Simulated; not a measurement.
# NaScSe2, BLYP with spin-orbit coupling: a self-consistent calculation at fixed positions

Program: an electronic-structure code (development build), plane waves with its own PAW datasets. The cell is strained, with displaced atoms. It was generated, and needn't be a real material.

## Input

Lengths are in Å, energies in eV and positions fractional. Keys for the starting density, mixing and convergence are left out.

```yaml
crystal:
  lattice:
    - [1.964935, 3.489964, 0.03654]
    - [-1.991971, 3.505573, 0.058394]
    - [-0.029479, -2.235305, 7.044654]
  atoms:
    - { symbol: Na, position: [0.031429, 0.98007, 0.989982] }
    - { symbol: Sc, position: [0.562334, 0.527189, 0.519001] }
    - { symbol: Se, position: [0.306198, 0.196437, 0.720434] }
    - { symbol: Se, position: [0.773054, 0.684825, 0.269756] }
kpoints:
  mp_grid: { grid: [5, 5, 3], shift: [0.0, 0.5, 0.0] }
magnetization:
  noncollinear: true
  spin_orbit: true
scf:
  occupations: { method: fermi_dirac }
hamiltonian:
  pseudopotentials: { kind: paw_fr }
  xc: blyp
basis:
  ecutwfc: 420
```

## Result

- Free energy: -14598.2528 eV per cell, -3649.5632 eV per atom (its zero depends on the PAW datasets)
- Energy extrapolated to zero smearing: -14598.2527 eV per cell
- Valence electrons: 52
- k-points at the start of the run: 38
- Spin: spinor wavefunctions, with every site's spin moment under 0.01 μB

Electrons near each atom are the smooth valence density's integral over a sphere (radii in Å: Na 1.40, Sc 1.40, Se 1.40). The spheres may overlap, only waves up to 11 Å⁻¹ are summed, and the values aren't ionic charges.

| Atom | Electrons |
|---|---|
| Na 1 | 8.25 |
| Sc 2 | 9.50 |
| Se 3 | 15.16 |
| Se 4 | 15.06 |

Long-wave Fourier components of the smooth valence density, as its integral over the cell times exp(-iG·r), in electrons:

| h k l | d, Å | Re | Im |
|---|---|---|---|
| 0 0 1 | 7.074 | -5.86 | 1.46 |
| 0 0 2 | 3.537 | -9.10 | -2.21 |
| 1 1 -1 | 3.435 | 7.59 | 2.73 |
| 0 1 0 | 3.422 | -0.70 | 1.73 |
| 1 0 0 | 3.391 | -1.94 | 1.87 |
| 1 1 0 | 3.348 | -10.4 | -7.10 |
| 0 1 -1 | 3.263 | -7.80 | -7.58 |
| 1 0 -1 | 3.262 | -8.37 | 2.59 |
| 0 1 1 | 2.926 | 32.0 | 7.87 |
| 1 0 1 | 2.887 | 32.6 | -8.48 |
| 1 1 -2 | 2.884 | 31.3 | -2.02 |
| 1 1 1 | 2.736 | 2.21 | 3.70 |
| 1 0 -2 | 2.664 | 8.15 | -3.60 |
| 0 1 -2 | 2.650 | 7.17 | 1.76 |

This state isn't known to be the ground state.
